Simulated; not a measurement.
# Ti2Pb2Ba2, a composed functional: a self-consistent calculation at fixed positions

Program: an electronic-structure code (development build), plane waves with its own PAW datasets. The cell is a known structure type with other elements put in, at an estimated volume. It was generated, and needn't be a real material.

## Input

Lengths are in Å, energies in eV and positions fractional. Keys for the starting density, mixing and convergence are left out.

```yaml
crystal:
  lattice:
    - [4.756933, 0.0, 0.0]
    - [-2.378467, 4.119627, 0.0]
    - [0.0, 0.0, 9.632765]
  atoms:
    - { symbol: Ti, position: [0.3333, 0.6667, 0.75], spin: 1.0 }
    - { symbol: Ti, position: [0.6666, 0.3333, 0.25], spin: 1.0 }
    - { symbol: Pb, position: [0.3333, 0.6667, 0.25] }
    - { symbol: Pb, position: [0.6666, 0.3333, 0.75] }
    - { symbol: Ba, position: [0.0, 0.0, 0.0] }
    - { symbol: Ba, position: [0.0, 0.0, 0.5] }
kpoints:
  mp_grid: { grid: [3, 3, 1], shift: [0, 0, 0] }
magnetization:
  spin_polarized: true
scf:
  occupations: { method: fermi_dirac }
  lower_state_search: full
hamiltonian:
  pseudopotentials: { kind: paw }
  xc:
    exchange: pbe
    correlation: pbe
    exx: { coeff: 0.14, omega: 0.319 }
basis:
  ecutwfc: 420
```

## Result

The hybrid ran on the mesh above. Its free energy and density were then corrected to a 5×5×2 mesh, by adding the change that a PBE run showed between the two meshes.

- Free energy: -40719.5091 eV per cell, -6786.5849 eV per atom (its zero depends on the PAW datasets)
- Valence electrons: 72
- Spin: collinear
- Total spin moment of the cell: about 0.0 μB

Electrons near each atom are the smooth valence density's integral over a sphere (radii in Å: Ti 1.40, Pb 1.40, Ba 1.40). The spheres may overlap, only waves up to 11 Å⁻¹ are summed, and the values aren't ionic charges. The spin moments are the program's own, from other spheres that don't overlap.

| Atom | Electrons | Spin moment, μB |
|---|---|---|
| Ti 1 | 10.76 | 1.43 |
| Ti 2 | 10.76 | -1.43 |
| Pb 3 | 12.34 | 0.04 |
| Pb 4 | 12.34 | -0.04 |
| Ba 5 | 7.39 | 0.00 |
| Ba 6 | 7.39 | 0.00 |

Long-wave Fourier components of the smooth valence density, as its integral over the cell times exp(-iG·r), in electrons:

| h k l | d, Å | Re | Im |
|---|---|---|---|
| 0 0 2 | 4.816 | -28.4 | 0.00 |
| 0 1 0 | 4.120 | -8.03 | 0.00 |
| 1 0 0 | 4.120 | -8.04 | -0.01 |
| 1 -1 0 | 4.120 | -8.04 | -0.01 |
| 0 1 1 | 3.788 | 1.38 | 0.00 |
| 0 1 -1 | 3.788 | -1.38 | 0.00 |
| 1 0 1 | 3.788 | -1.38 | 0.00 |
| 1 0 -1 | 3.788 | 1.38 | 0.00 |
| 1 -1 1 | 3.788 | 1.38 | 0.00 |
| 1 -1 -1 | 3.788 | -1.38 | 0.00 |
| 0 1 2 | 3.131 | 22.7 | 0.00 |
| 0 1 -2 | 3.131 | 22.7 | 0.00 |
| 1 0 2 | 3.131 | 22.7 | 0.01 |
| 1 0 -2 | 3.131 | 22.7 | 0.01 |

This state isn't known to be the ground state.
